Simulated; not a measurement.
# Ba3BF6, PBE: a self-consistent calculation at fixed positions

Program: an electronic-structure code (development build), plane waves with its own PAW datasets. The cell is a known structure type with other elements put in, at an estimated volume. It was generated, and needn't be a real material.

## Input

Lengths are in Å, energies in eV and positions fractional. Keys for the starting density, mixing and convergence are left out.

```yaml
crystal:
  lattice:
    - [0.0, 4.216171, 4.216171]
    - [4.216171, 0.0, 4.216171]
    - [4.216171, 4.216171, 0.0]
  atoms:
    - { symbol: Ba, position: [0.25, 0.25, 0.25] }
    - { symbol: Ba, position: [0.75, 0.75, 0.75] }
    - { symbol: Ba, position: [0.0, 0.0, 0.0] }
    - { symbol: B, position: [0.5, 0.5, 0.5] }
    - { symbol: F, position: [0.7098, 0.2902, 0.2902] }
    - { symbol: F, position: [0.2902, 0.7098, 0.2902] }
    - { symbol: F, position: [0.2902, 0.7098, 0.7098] }
    - { symbol: F, position: [0.7098, 0.2902, 0.7098] }
    - { symbol: F, position: [0.2902, 0.2902, 0.7098] }
    - { symbol: F, position: [0.7098, 0.7098, 0.2902] }
kpoints:
  mp_grid: { grid: [4, 4, 4], shift: [0.0, 0.0, 0.0] }
magnetization:
  spin_polarized: false
scf:
  occupations: { method: fermi_dirac, width: 0.0173 }
  lower_state_search: "off"
hamiltonian:
  pseudopotentials: { kind: paw }
  xc: pbe
basis:
  ecutwfc: 420
```

## Result

- Free energy: -22857.6548 eV per cell, -2285.7655 eV per atom (its zero depends on the PAW datasets)
- Energy extrapolated to zero smearing: -22857.6485 eV per cell
- Valence electrons: 75
- k-points at the start of the run: 8
- Spin: not polarised

Electrons near each atom are the smooth valence density's integral over a sphere (radii in Å: Ba 1.40, B 1.15, F 0.96). The spheres may overlap, only waves up to 11 Å⁻¹ are summed, and the values aren't ionic charges.

| Atom | Electrons |
|---|---|
| Ba 1 | 7.46 |
| Ba 2 | 7.46 |
| Ba 3 | 7.63 |
| B 4 | 2.80 |
| F 5 | 6.73 |
| F 6 | 6.73 |
| F 7 | 6.73 |
| F 8 | 6.73 |
| F 9 | 6.73 |
| F 10 | 6.73 |

Long-wave Fourier components of the smooth valence density, as its integral over the cell times exp(-iG·r), in electrons:

| h k l | d, Å | Re | Im |
|---|---|---|---|
| 0 0 1 | 4.868 | -5.15 | 0.00 |
| 0 1 0 | 4.868 | -5.15 | 0.00 |
| 1 0 0 | 4.868 | -5.15 | 0.00 |
| 1 1 1 | 4.868 | -5.15 | 0.00 |
| 0 1 1 | 4.216 | 10.1 | 0.00 |
| 1 0 1 | 4.216 | 10.1 | 0.00 |
| 1 1 0 | 4.216 | 10.1 | 0.00 |
| 0 1 -1 | 2.981 | 3.00 | 0.00 |
| 1 0 -1 | 2.981 | 3.00 | 0.00 |
| 1 1 2 | 2.981 | 3.00 | 0.00 |
| 1 2 1 | 2.981 | 3.00 | 0.00 |
| 1 -1 0 | 2.981 | 3.00 | 0.00 |
| 2 1 1 | 2.981 | 3.00 | 0.00 |
| 0 1 2 | 2.542 | 3.51 | 0.00 |

This state isn't known to be the ground state.
